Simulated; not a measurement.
# BC2N, a composed functional: a self-consistent calculation at fixed positions

Program: an electronic-structure code (development build), plane waves with its own PAW datasets. The cell is strained, with displaced atoms. It was generated, and needn't be a real material.

## Input

Lengths are in Å, energies in eV and positions fractional. Keys for the starting density, mixing and convergence are left out.

```yaml
crystal:
  lattice:
    - [2.610064, 0.019328, 0.03096]
    - [0.019133, 2.558102, 0.001151]
    - [0.043931, 0.00165, 3.694827]
  atoms:
    - { symbol: B, position: [0.499267, 0.005363, 0.121023] }
    - { symbol: C, position: [0.002265, 0.006784, 0.869845] }
    - { symbol: C, position: [0.003772, 0.507112, 0.631028] }
    - { symbol: "N", position: [0.486182, 0.503034, 0.382077] }
kpoints:
  mp_grid: { grid: [7, 7, 5], shift: [0.5, 0.5, 0.0] }
magnetization:
  spin_polarized: false
scf:
  occupations: { method: gaussian, width: 0.0119 }
  lower_state_search: "off"
hamiltonian:
  pseudopotentials: { kind: paw }
  xc: { exchange: b88, correlation: lda }
basis:
  ecutwfc: 420
```

## Result

- Free energy: -1065.0897 eV per cell, -266.2724 eV per atom (its zero depends on the PAW datasets)
- Energy extrapolated to zero smearing: -1065.0897 eV per cell
- Valence electrons: 16
- k-points at the start of the run: 123
- Spin: not polarised

Electrons near each atom are the smooth valence density's integral over a sphere (radii in Å: B 1.15, C 1.06, N 1.02). The spheres may overlap, only waves up to 11 Å⁻¹ are summed, and the values aren't ionic charges.

| Atom | Electrons |
|---|---|
| B 1 | 4.08 |
| C 2 | 4.64 |
| C 3 | 4.42 |
| N 4 | 5.35 |

Long-wave Fourier components of the smooth valence density, as the integral over the cell of the density times exp(-iG·r), in electrons:

| h k l | d, Å | Re | Im |
|---|---|---|---|
| 0 0 1 | 3.694 | -1.30 | 0.28 |
| 1 0 0 | 2.609 | -0.10 | -0.33 |
| 0 1 0 | 2.558 | -1.52 | 0.01 |
| 1 0 1 | 2.155 | 1.26 | 4.50 |
| 1 0 -1 | 2.108 | 1.44 | -4.02 |
| 0 1 1 | 2.104 | 4.22 | 1.06 |
| 0 1 -1 | 2.102 | 4.18 | -1.33 |
| 0 0 2 | 1.847 | 0.02 | 1.51 |
| 1 1 0 | 1.840 | 1.49 | 0.15 |
| 1 -1 0 | 1.813 | 1.44 | 0.19 |
| 1 1 1 | 1.659 | -0.15 | -0.99 |
| 1 -1 1 | 1.638 | -0.12 | -0.93 |
| 1 1 -1 | 1.636 | -0.28 | 0.72 |
| 1 -1 -1 | 1.617 | -0.30 | 0.74 |

This state isn't known to be the ground state.
